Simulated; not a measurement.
# As2C6N6, r2SCAN: a self-consistent calculation at fixed positions

Program: an electronic-structure code (development build), plane waves with its own PAW datasets. The cell is disordered. It was generated, and needn't be a real material.

## Input

Lengths are in Å, energies in eV and positions fractional. Keys for the starting density, mixing and convergence are left out.

```yaml
crystal:
  lattice:
    - [5.583148, 0.539614, 0.996408]
    - [0.915094, 7.114285, -0.383025]
    - [0.180177, -2.252444, 8.021597]
  atoms:
    - { symbol: As, position: [0.678609, 0.015842, 0.283844] }
    - { symbol: As, position: [0.673063, 0.274213, 0.001287] }
    - { symbol: C, position: [0.064436, 0.724074, 0.646884] }
    - { symbol: C, position: [0.198891, 0.933977, 0.446246] }
    - { symbol: "N", position: [0.535021, 0.59001, 0.632668] }
    - { symbol: "N", position: [0.170557, 0.324936, 0.45978] }
    - { symbol: C, position: [0.660824, 0.822207, 0.904104] }
    - { symbol: C, position: [0.789527, 0.244391, 0.626954] }
    - { symbol: "N", position: [0.346814, 0.709501, 0.106086] }
    - { symbol: "N", position: [0.657202, 0.617911, 0.328914] }
    - { symbol: "N", position: [0.112195, 0.434638, 0.13496] }
    - { symbol: "N", position: [0.62822, 0.923128, 0.619114] }
    - { symbol: C, position: [0.229252, 0.450423, 0.8144] }
    - { symbol: C, position: [0.165594, 0.958475, 0.946423] }
kpoints:
  mp_grid: { grid: [4, 3, 3], shift: [0.5, 0.5, 0.0] }
magnetization:
  spin_polarized: false
scf:
  occupations: { method: fermi_dirac, width: 0.0197 }
  lower_state_search: "off"
hamiltonian:
  pseudopotentials: { kind: paw }
  xc: r2scan
basis:
  ecutwfc: 500
```

## Result

- Free energy: -13470.0067 eV per cell, -962.1433 eV per atom (its zero depends on the PAW datasets)
- Energy extrapolated to zero smearing: -13469.9972 eV per cell
- Valence electrons: 84
- k-points at the start of the run: 18
- Spin: not polarised

Electrons near each atom are the smooth valence density's integral over a sphere (radii in Å: As 1.40, C 1.06, N 1.02). The spheres may overlap, only waves up to 11 Å⁻¹ are summed, and the values aren't ionic charges.

| Atom | Electrons |
|---|---|
| As 1 | 13.20 |
| As 2 | 13.22 |
| C 3 | 2.76 |
| C 4 | 2.75 |
| N 5 | 4.02 |
| N 6 | 4.03 |
| C 7 | 2.80 |
| C 8 | 2.80 |
| N 9 | 4.04 |
| N 10 | 4.01 |
| N 11 | 4.02 |
| N 12 | 4.04 |
| C 13 | 2.74 |
| C 14 | 2.78 |

Long-wave Fourier components of the smooth valence density, as its integral over the cell times exp(-iG·r), in electrons:

| h k l | d, Å | Re | Im |
|---|---|---|---|
| 0 0 1 | 7.659 | 3.97 | -7.91 |
| 0 1 0 | 6.544 | 4.90 | -4.12 |
| 0 1 -1 | 6.214 | -2.36 | -1.21 |
| 1 0 0 | 5.397 | -13.1 | 15.9 |
| 1 0 1 | 5.039 | 3.00 | 6.30 |
| 1 1 0 | 4.886 | 5.02 | 9.82 |
| 0 1 1 | 4.268 | -6.39 | -15.4 |
| 1 1 -1 | 4.210 | 7.74 | -1.63 |
| 1 1 1 | 4.035 | 16.9 | 8.84 |
| 0 1 -2 | 3.999 | -7.89 | -20.1 |
| 1 0 -1 | 3.972 | -8.59 | -0.11 |
| 1 -1 1 | 3.952 | -3.71 | -1.23 |
| 0 0 2 | 3.829 | 5.05 | -3.07 |
| 1 -1 0 | 3.689 | -12.1 | 14.2 |

This state isn't known to be the ground state.
